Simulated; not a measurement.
# Bi8Ti4, r2SCAN: a self-consistent calculation at fixed positions

Program: an electronic-structure code (development build), plane waves with its own PAW datasets. The cell is a slab in vacuum. It was generated, and needn't be a real material.

## Input

Lengths are in Å, energies in eV and positions fractional. Keys for the starting density, mixing and convergence are left out.

```yaml
crystal:
  lattice:
    - [5.707584, 0.0, 0.0]
    - [-2.891672, -9.682951, 0.0]
    - [0.0, 0.0, 21.47895994]
  atoms:
    - { symbol: Bi, position: [0.429433, 0.096598, 0.55942354] }
    - { symbol: Bi, position: [0.590635, 0.414632, 0.57694117] }
    - { symbol: Bi, position: [0.103419, 0.930959, 0.44371987] }
    - { symbol: Bi, position: [0.919007, 0.606854, 0.43781792] }
    - { symbol: Bi, position: [0.511158, 0.256524, 0.39573611] }
    - { symbol: Bi, position: [0.961392, 0.255519, 0.47419291] }
    - { symbol: Bi, position: [0.025989, 0.717557, 0.60426389] }
    - { symbol: Bi, position: [0.528449, 0.779063, 0.52680343] }
    - { symbol: Ti, position: [0.957337, 0.000448, 0.56285808] }
    - { symbol: Ti, position: [0.146708, 0.511044, 0.55942046] }
    - { symbol: Ti, position: [0.629046, 0.009545, 0.4345639] }
    - { symbol: Ti, position: [0.354105, 0.479181, 0.43836026] }
kpoints:
  mp_grid: { grid: [4, 2, 1], shift: [0.5, 0.5, 0.0] }
magnetization:
  spin_polarized: false
scf:
  occupations: { method: fermi_dirac }
  lower_state_search: "off"
hamiltonian:
  pseudopotentials: { kind: paw }
  xc: r2scan
efield:
  axis: 3
  dipole_correction: true
basis:
  ecutwfc: 500
```

## Result

- Free energy: -109300.8108 eV per cell, -9108.4009 eV per atom (its zero depends on the PAW datasets)
- Energy extrapolated to zero smearing: -109300.6263 eV per cell
- Valence electrons: 168
- k-points at the start of the run: 4
- Spin: not polarised

Electrons near each atom are the smooth valence density's integral over a sphere (radii in Å: Bi 1.40, Ti 1.40). The spheres may overlap, only waves up to 11 Å⁻¹ are summed, and the values aren't ionic charges.

| Atom | Electrons |
|---|---|
| Bi 1 | 12.95 |
| Bi 2 | 12.84 |
| Bi 3 | 12.93 |
| Bi 4 | 12.82 |
| Bi 5 | 12.88 |
| Bi 6 | 12.94 |
| Bi 7 | 12.91 |
| Bi 8 | 12.88 |
| Ti 9 | 10.71 |
| Ti 10 | 10.74 |
| Ti 11 | 10.67 |
| Ti 12 | 10.61 |

Long-wave Fourier components of the smooth valence density, as the integral over the cell of the density times exp(-iG·r), in electrons:

| h k l | d, Å | Re | Im |
|---|---|---|---|
| 0 0 1 | 21.479 | -151 | 1.28 |
| 0 0 2 | 10.739 | 106 | -1.79 |
| 0 1 0 | 9.683 | -0.12 | -2.43 |
| 0 1 1 | 8.827 | -11.8 | -0.62 |
| 0 1 -1 | 8.827 | 9.84 | 4.41 |
| 0 1 2 | 7.191 | 19.4 | 3.15 |
| 0 1 -2 | 7.191 | -12.0 | -4.21 |
| 0 0 3 | 7.160 | -48.7 | 1.14 |
| 0 1 3 | 5.757 | -18.8 | -3.96 |
| 0 1 -3 | 5.757 | 6.03 | 1.82 |
| 1 -1 0 | 5.481 | -4.83 | -19.0 |
| 1 0 0 | 5.469 | 1.52 | -2.28 |
| 0 0 4 | 5.370 | -2.61 | 0.46 |
| 1 -1 1 | 5.310 | 5.93 | 12.3 |

This state isn't known to be the ground state.
